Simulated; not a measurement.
# IrAlTe5, PBE: a self-consistent calculation at fixed positions

Program: an electronic-structure code (development build), plane waves with its own PAW datasets. The cell is a known structure type with other elements put in, at an estimated volume. It was generated, and needn't be a real material.

## Input

Lengths are in Å, energies in eV and positions fractional. Keys for the starting density, mixing and convergence are left out.

```yaml
crystal:
  lattice:
    - [0.0, 0.0, 4.72148]
    - [4.842748, -4.079822, 2.36074]
    - [4.842748, 4.079822, -2.36074]
  atoms:
    - { symbol: Ir, position: [0.0, 0.0, 0.0] }
    - { symbol: Al, position: [0.0, 0.5, 0.5] }
    - { symbol: Te, position: [0.0, 0.74, 0.74] }
    - { symbol: Te, position: [0.0, 0.26, 0.26] }
    - { symbol: Te, position: [0.5, 0.5, 0.5] }
    - { symbol: Te, position: [0.71, 0.79, 0.21] }
    - { symbol: Te, position: [0.29, 0.21, 0.79] }
kpoints:
  mp_grid: { grid: [5, 3, 3], shift: [0.5, 0.0, 0.0] }
magnetization:
  spin_polarized: false
scf:
  occupations: { method: fermi_dirac }
  lower_state_search: "off"
hamiltonian:
  pseudopotentials: { kind: paw }
  xc: pbe
basis:
  ecutwfc: 420
```

## Result

- Free energy: -47366.9001 eV per cell, -6766.7000 eV per atom (its zero depends on the PAW datasets)
- Energy extrapolated to zero smearing: -47366.8198 eV per cell
- Valence electrons: 100
- k-points at the start of the run: 16
- Spin: not polarised

Electrons near each atom are the smooth valence density's integral over a sphere (radii in Å: Ir 1.40, Al 1.40, Te 1.40). The spheres may overlap, only waves up to 11 Å⁻¹ are summed, and the values aren't ionic charges.

| Atom | Electrons |
|---|---|
| Ir 1 | 15.91 |
| Al 2 | 3.60 |
| Te 3 | 14.27 |
| Te 4 | 14.27 |
| Te 5 | 14.36 |
| Te 6 | 14.15 |
| Te 7 | 14.15 |

Long-wave Fourier components of the smooth valence density, as its integral over the cell times exp(-iG·r), in electrons:

| h k l | d, Å | Re | Im |
|---|---|---|---|
| 0 0 1 | 6.240 | 4.08 | 0.00 |
| 0 1 0 | 6.240 | 4.08 | 0.00 |
| 0 1 1 | 4.843 | 28.1 | 0.00 |
| 1 0 -1 | 4.244 | -1.85 | 0.00 |
| 1 1 0 | 4.244 | -1.85 | 0.00 |
| 1 0 0 | 4.087 | 19.7 | 0.00 |
| 1 1 -1 | 4.087 | 19.7 | 0.00 |
| 0 1 -1 | 4.080 | 28.3 | 0.00 |
| 1 0 -2 | 3.123 | -22.7 | 0.00 |
| 1 1 1 | 3.123 | -22.7 | 0.00 |
| 1 2 0 | 3.123 | -22.7 | 0.00 |
| 1 -1 -1 | 3.123 | -22.7 | 0.00 |
| 0 0 2 | 3.120 | -15.5 | 0.00 |
| 0 2 0 | 3.120 | -15.5 | 0.00 |

This state isn't known to be the ground state.
